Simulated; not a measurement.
# TaF3, a composed functional: a self-consistent calculation at fixed positions

Program: an electronic-structure code (development build), plane waves with its own PAW datasets. The cell is strained, with displaced atoms. It was generated, and needn't be a real material.

## Input

Lengths are in Å, energies in eV and positions fractional. Keys for the starting density, mixing and convergence are left out.

```yaml
crystal:
  lattice:
    - [3.939638, -0.071545, 0.005577]
    - [-0.071545, 3.938294, -0.055721]
    - [0.005577, -0.055721, 3.92302]
  atoms:
    - { symbol: Ta, position: [0.027096, 0.996206, 0.989666] }
    - { symbol: F, position: [0.457484, 0.007347, 0.946429] }
    - { symbol: F, position: [0.005986, 0.494914, 0.032009] }
    - { symbol: F, position: [0.101352, 0.961413, 0.531148] }
kpoints:
  mp_grid: { grid: [3, 3, 3], shift: [0, 0, 0] }
magnetization:
  spin_polarized: false
scf:
  occupations: { method: fermi_dirac }
hamiltonian:
  pseudopotentials: { kind: paw }
  xc: { exchange: pbesol, correlation: pbesol, exx: { coeff: 0.395 } }
basis:
  ecutwfc: 420
```

## Result

The hybrid ran on the mesh above. Its free energy and density were then corrected to a 5×5×5 mesh, by adding the change that a PBEsol run showed between the two meshes.

- Free energy: -12269.3713 eV per cell, -3067.3428 eV per atom (its zero depends on the PAW datasets)
- Valence electrons: 34
- k-points at the start of the run: 14
- Spin: not polarised

Electrons near each atom are the smooth valence density's integral over a sphere (radii in Å: Ta 1.40, F 0.96). The spheres may overlap, only waves up to 11 Å⁻¹ are summed, and the values aren't ionic charges.

| Atom | Electrons |
|---|---|
| Ta 1 | 12.56 |
| F 2 | 6.99 |
| F 3 | 6.87 |
| F 4 | 6.91 |

Long-wave Fourier components of the smooth valence density, as its integral over the cell times exp(-iG·r), in electrons:

| h k l | d, Å | Re | Im |
|---|---|---|---|
| 1 0 0 | 3.938 | 13.4 | -6.87 |
| 0 1 0 | 3.935 | 14.2 | 1.21 |
| 0 0 1 | 3.922 | 14.0 | 2.53 |
| 1 -1 0 | 2.835 | -0.84 | -6.60 |
| 0 1 -1 | 2.818 | 1.09 | -5.73 |
| 1 0 1 | 2.782 | 3.06 | -0.95 |
| 1 0 -1 | 2.776 | 1.19 | 2.01 |
| 0 1 1 | 2.739 | 0.43 | 2.64 |
| 1 1 0 | 2.734 | 0.25 | -3.97 |
| 1 -1 1 | 2.322 | -5.69 | 1.90 |
| 1 -1 -1 | 2.274 | -8.15 | 1.17 |
| 1 1 -1 | 2.262 | -8.96 | -0.47 |
| 1 1 1 | 2.224 | -7.59 | 0.68 |
| 2 0 0 | 1.969 | 11.8 | -3.15 |

This state isn't known to be the ground state.
